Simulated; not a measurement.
# Fe2Te2Lu, PBE: a self-consistent calculation at fixed positions

Program: an electronic-structure code (development build), plane waves with its own PAW datasets. The cell is a known structure type with other elements put in, then strained and with its atoms displaced. It was generated, and needn't be a real material.

## Input

Lengths are in Å, energies in eV and positions fractional. Keys for the starting density, mixing and convergence are left out.

```yaml
crystal:
  lattice:
    - [-0.003141, 4.274688, -0.003517]
    - [4.278251, -0.003141, -0.004963]
    - [2.144166, 2.140457, -5.687512]
  atoms:
    - { symbol: Fe, position: [0.73409, 0.251811, 0.50229] }
    - { symbol: Fe, position: [0.249391, 0.7488, 0.503766] }
    - { symbol: Te, position: [0.353494, 0.353034, 0.27126] }
    - { symbol: Te, position: [0.626749, 0.61313, 0.755714] }
    - { symbol: Lu, position: [0.024494, 0.00905, 0.992326] }
kpoints:
  mp_grid: { grid: [5, 5, 3], shift: [0.5, 0.5, 0.5] }
magnetization:
  spin_polarized: false
scf:
  occupations: { method: fermi_dirac }
  lower_state_search: "off"
hamiltonian:
  pseudopotentials: { kind: paw }
  xc: pbe
basis:
  ecutwfc: 420
```

## Result

- Free energy: -37652.9845 eV per cell, -7530.5969 eV per atom (its zero depends on the PAW datasets)
- Energy extrapolated to zero smearing: -37652.8887 eV per cell
- Valence electrons: 89
- k-points at the start of the run: 38
- Spin: not polarised

Electrons near each atom are the smooth valence density's integral over a sphere (radii in Å: Fe 1.40, Te 1.40, Lu 1.40). The spheres may overlap, only waves up to 11 Å⁻¹ are summed, and the values aren't ionic charges.

| Atom | Electrons |
|---|---|
| Fe 1 | 15.79 |
| Fe 2 | 15.79 |
| Te 3 | 14.36 |
| Te 4 | 14.31 |
| Lu 5 | 22.69 |

Long-wave Fourier components of the smooth valence density, as its integral over the cell times exp(-iG·r), in electrons:

| h k l | d, Å | Re | Im |
|---|---|---|---|
| 0 0 1 | 5.683 | -8.36 | 1.72 |
| 0 1 1 | 4.007 | 3.78 | -0.52 |
| 1 0 1 | 4.003 | 4.26 | -1.67 |
| 0 1 0 | 4.001 | 3.70 | -2.80 |
| 1 0 0 | 3.999 | 3.13 | -4.03 |
| 1 -1 0 | 3.026 | 12.9 | -3.77 |
| 1 1 1 | 3.022 | 12.6 | -1.93 |
| 0 0 2 | 2.842 | 21.1 | 3.79 |
| 0 1 2 | 2.840 | 29.9 | -0.19 |
| 1 0 2 | 2.838 | 28.0 | -2.35 |
| 0 1 -1 | 2.833 | 30.0 | 0.83 |
| 1 0 -1 | 2.833 | 31.0 | -1.22 |
| 1 -1 -1 | 2.672 | 35.5 | -0.80 |
| 1 1 2 | 2.671 | 37.3 | -1.57 |

This state isn't known to be the ground state.
